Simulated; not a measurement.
# Hf4CdP2, r2SCAN with spin-orbit coupling: a self-consistent calculation at fixed positions

Program: an electronic-structure code (development build), plane waves with its own PAW datasets. The cell is a known structure type with other elements put in, at an estimated volume. It was generated, and needn't be a real material.

## Input

Lengths are in Å, energies in eV and positions fractional. Keys for the starting density, mixing and convergence are left out.

```yaml
crystal:
  lattice:
    - [2.464897, 4.269327, 0.0]
    - [-2.464897, 4.269327, 0.0]
    - [0.0, -2.846215, 7.817022]
  atoms:
    - { symbol: Hf, position: [0.3891, 0.3891, 0.1673] }
    - { symbol: Hf, position: [0.6109, 0.6109, 0.8327] }
    - { symbol: Cd, position: [0.0, 0.0, 0.0] }
    - { symbol: P, position: [0.0883, 0.0883, 0.2649] }
    - { symbol: P, position: [0.9117, 0.9117, 0.7351] }
    - { symbol: Hf, position: [0.208, 0.208, 0.624] }
    - { symbol: Hf, position: [0.792, 0.792, 0.376] }
kpoints:
  mp_grid: { grid: [4, 4, 3], shift: [0.0, 0.0, 0.5] }
magnetization:
  noncollinear: true
  spin_orbit: true
scf:
  occupations: { method: methfessel_paxton, width: 0.0852 }
hamiltonian:
  pseudopotentials: { kind: paw_fr }
  xc: r2scan
basis:
  ecutwfc: 500
```

## Result

- Free energy: -72604.6166 eV per cell, -10372.0881 eV per atom (its zero depends on the PAW datasets)
- Energy extrapolated to zero smearing: -72604.6164 eV per cell
- Valence electrons: 134
- k-points at the start of the run: 17
- Spin: spinor wavefunctions, with every site's spin moment under 0.01 μB

Electrons near each atom are the smooth valence density's integral over a sphere (radii in Å: Hf 1.40, Cd 1.40, P 1.39). The spheres may overlap, only waves up to 11 Å⁻¹ are summed, and the values aren't ionic charges.

| Atom | Electrons |
|---|---|
| Hf 1 | 23.74 |
| Hf 2 | 23.74 |
| Cd 3 | 19.58 |
| P 4 | 5.00 |
| P 5 | 5.00 |
| Hf 6 | 23.76 |
| Hf 7 | 23.76 |

Long-wave Fourier components of the smooth valence density, as its integral over the cell times exp(-iG·r), in electrons:

| h k l | d, Å | Re | Im |
|---|---|---|---|
| 0 0 1 | 7.817 | 7.44 | 0.00 |
| 1 1 -1 | 4.200 | 0.16 | 0.00 |
| 0 1 0 | 4.200 | 0.16 | 0.00 |
| 1 0 0 | 4.200 | 0.16 | 0.00 |
| 1 1 0 | 4.012 | -9.62 | 0.00 |
| 0 1 -1 | 4.012 | -9.63 | 0.00 |
| 1 0 -1 | 4.012 | -9.63 | 0.00 |
| 0 0 2 | 3.909 | -9.77 | 0.00 |
| 0 1 1 | 3.451 | -4.83 | 0.00 |
| 1 0 1 | 3.451 | -4.83 | 0.00 |
| 1 1 -2 | 3.451 | -4.83 | 0.00 |
| 0 1 -2 | 3.157 | 78.5 | 0.00 |
| 1 0 -2 | 3.157 | 78.5 | 0.00 |
| 1 1 1 | 3.157 | 78.5 | 0.00 |

A later search on this cell and these settings reached a state 4.1 meV per atom lower, so the state above isn't the ground state.
